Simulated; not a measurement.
# As4Te6, a composed functional: a self-consistent calculation at fixed positions

Program: an electronic-structure code (development build), plane waves with its own PAW datasets. The cell is strained, with displaced atoms. It was generated, and needn't be a real material.

## Input

Lengths are in Å, energies in eV and positions fractional. Keys for the starting density, mixing and convergence are left out.

```yaml
crystal:
  lattice:
    - [0.100819, 3.91615, 0.002494]
    - [7.146503, -1.778178, -0.107654]
    - [1.033713, 0.016088, -9.523678]
  atoms:
    - { symbol: As, position: [0.608544, 0.222059, 0.576015] }
    - { symbol: As, position: [0.42927, 0.809314, 0.446333] }
    - { symbol: As, position: [0.194286, 0.442241, 0.878515] }
    - { symbol: As, position: [0.809554, 0.599143, 0.155657] }
    - { symbol: Te, position: [0.964615, 0.060661, 0.697647] }
    - { symbol: Te, position: [0.952029, 0.931677, 0.256199] }
    - { symbol: Te, position: [0.788532, 0.537706, 0.631719] }
    - { symbol: Te, position: [0.159902, 0.438979, 0.336479] }
    - { symbol: Te, position: [0.410729, 0.774075, 0.97534] }
    - { symbol: Te, position: [0.564779, 0.256108, 0.038845] }
kpoints:
  mp_grid: { grid: [4, 2, 1], shift: [0, 0, 0] }
magnetization:
  spin_polarized: false
scf:
  occupations: { method: cold, width: 0.0114 }
hamiltonian:
  pseudopotentials: { kind: paw }
  xc:
    exchange: pbe
    correlation: pbe
    exx: { coeff: 0.123, omega: 0.324 }
basis:
  ecutwfc: 420
```

## Result

The hybrid ran on the mesh above. Its free energy and density were then corrected to a 5×3×2 mesh, by adding the change that a PBE run showed between the two meshes.

- Free energy: -61316.3035 eV per cell, -6131.6303 eV per atom (its zero depends on the PAW datasets)
- Valence electrons: 156
- k-points at the start of the run: 6
- Spin: not polarised

Electrons near each atom are the smooth valence density's integral over a sphere (radii in Å: As 1.40, Te 1.40). The spheres may overlap, only waves up to 11 Å⁻¹ are summed, and the values aren't ionic charges.

| Atom | Electrons |
|---|---|
| As 1 | 14.38 |
| As 2 | 13.74 |
| As 3 | 13.88 |
| As 4 | 14.04 |
| Te 5 | 14.28 |
| Te 6 | 14.09 |
| Te 7 | 14.17 |
| Te 8 | 14.08 |
| Te 9 | 14.09 |
| Te 10 | 14.08 |

Long-wave Fourier components of the smooth valence density, as its integral over the cell times exp(-iG·r), in electrons:

| h k l | d, Å | Re | Im |
|---|---|---|---|
| 0 0 1 | 9.507 | -1.81 | -4.00 |
| 0 1 0 | 7.136 | -15.9 | 0.88 |
| 0 1 1 | 6.076 | 9.05 | 3.86 |
| 0 1 -1 | 5.399 | -26.6 | 1.86 |
| 0 0 2 | 4.754 | 6.48 | -11.6 |
| 0 1 2 | 4.201 | -15.6 | -4.27 |
| 1 0 0 | 3.823 | -0.57 | 7.92 |
| 0 1 -2 | 3.750 | 6.78 | 4.34 |
| 1 -1 0 | 3.725 | -6.98 | 3.38 |
| 1 0 1 | 3.585 | -6.60 | -11.9 |
| 0 2 0 | 3.568 | 4.33 | 7.72 |
| 1 0 -1 | 3.510 | -3.26 | -4.50 |
| 1 -1 -1 | 3.510 | 8.36 | 3.59 |
| 0 2 1 | 3.484 | 6.27 | 3.74 |

This state isn't known to be the ground state.
